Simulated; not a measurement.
# Y3OsC4, PBE with spin-orbit coupling: a self-consistent calculation at fixed positions

Program: an electronic-structure code (development build), plane waves with its own PAW datasets. The cell is a known structure type with other elements put in, then strained and with its atoms displaced. It was generated, and needn't be a real material.

## Input

Lengths are in Å, energies in eV and positions fractional. Keys for the starting density, mixing and convergence are left out.

```yaml
crystal:
  lattice:
    - [0.029787, 4.792743, -0.02913]
    - [3.592627, 0.022125, 0.024453]
    - [1.765798, 2.447613, -6.66181]
  atoms:
    - { symbol: "Y", position: [0.468965, 0.003382, 0.008667] }
    - { symbol: "Y", position: [0.217711, 0.217061, 0.591514] }
    - { symbol: "Y", position: [0.788612, 0.858942, 0.389386] }
    - { symbol: Os, position: [0.012141, 0.509994, 0.988115], spin: 2, spin_axis: [0.24144, 0.33467, -0.91088] }
    - { symbol: C, position: [0.540636, 0.369705, 0.274521] }
    - { symbol: C, position: [0.21836, 0.39838, 0.27354] }
    - { symbol: C, position: [0.45403, 0.60538, 0.744938] }
    - { symbol: C, position: [0.821925, 0.671171, 0.71569] }
kpoints:
  mp_grid: { grid: [4, 5, 3], shift: [0.5, 0.0, 0.0] }
magnetization:
  noncollinear: true
  spin_orbit: true
scf:
  occupations: { method: fermi_dirac }
hamiltonian:
  pseudopotentials: { kind: paw_fr }
  xc: pbe
basis:
  ecutwfc: 420
```

## Result

- Free energy: -23965.5963 eV per cell, -2995.6995 eV per atom (its zero depends on the PAW datasets)
- Energy extrapolated to zero smearing: -23965.5400 eV per cell
- Valence electrons: 65
- k-points at the start of the run: 60
- Spin: spinor wavefunctions, with every site's spin moment under 0.01 μB

Electrons near each atom are the smooth valence density's integral over a sphere (radii in Å: Y 1.40, Os 1.40, C 1.06). The spheres may overlap, only waves up to 11 Å⁻¹ are summed, and the values aren't ionic charges.

| Atom | Electrons |
|---|---|
| Y 1 | 9.05 |
| Y 2 | 9.26 |
| Y 3 | 9.16 |
| Os 4 | 14.70 |
| C 5 | 3.96 |
| C 6 | 3.89 |
| C 7 | 3.76 |
| C 8 | 3.67 |

Long-wave Fourier components of the smooth valence density, as its integral over the cell times exp(-iG·r), in electrons:

| h k l | d, Å | Re | Im |
|---|---|---|---|
| 0 0 1 | 6.659 | 6.53 | -0.33 |
| 1 0 1 | 4.527 | 6.96 | -0.36 |
| 1 0 0 | 4.492 | 4.17 | -2.87 |
| 0 1 0 | 3.480 | -6.41 | -0.35 |
| 0 1 1 | 3.456 | -8.44 | -0.40 |
| 0 0 2 | 3.329 | 9.44 | 1.55 |
| 1 0 2 | 3.277 | -1.26 | -1.31 |
| 1 0 -1 | 3.237 | -1.19 | -2.99 |
| 1 1 1 | 2.892 | 0.35 | -2.75 |
| 1 -1 0 | 2.857 | 0.81 | 1.26 |
| 0 1 -1 | 2.811 | -4.68 | 3.36 |
| 0 1 2 | 2.774 | -2.97 | -1.20 |
| 1 1 0 | 2.656 | -19.1 | 3.87 |
| 1 1 2 | 2.649 | -20.9 | -0.12 |

This state isn't known to be the ground state.
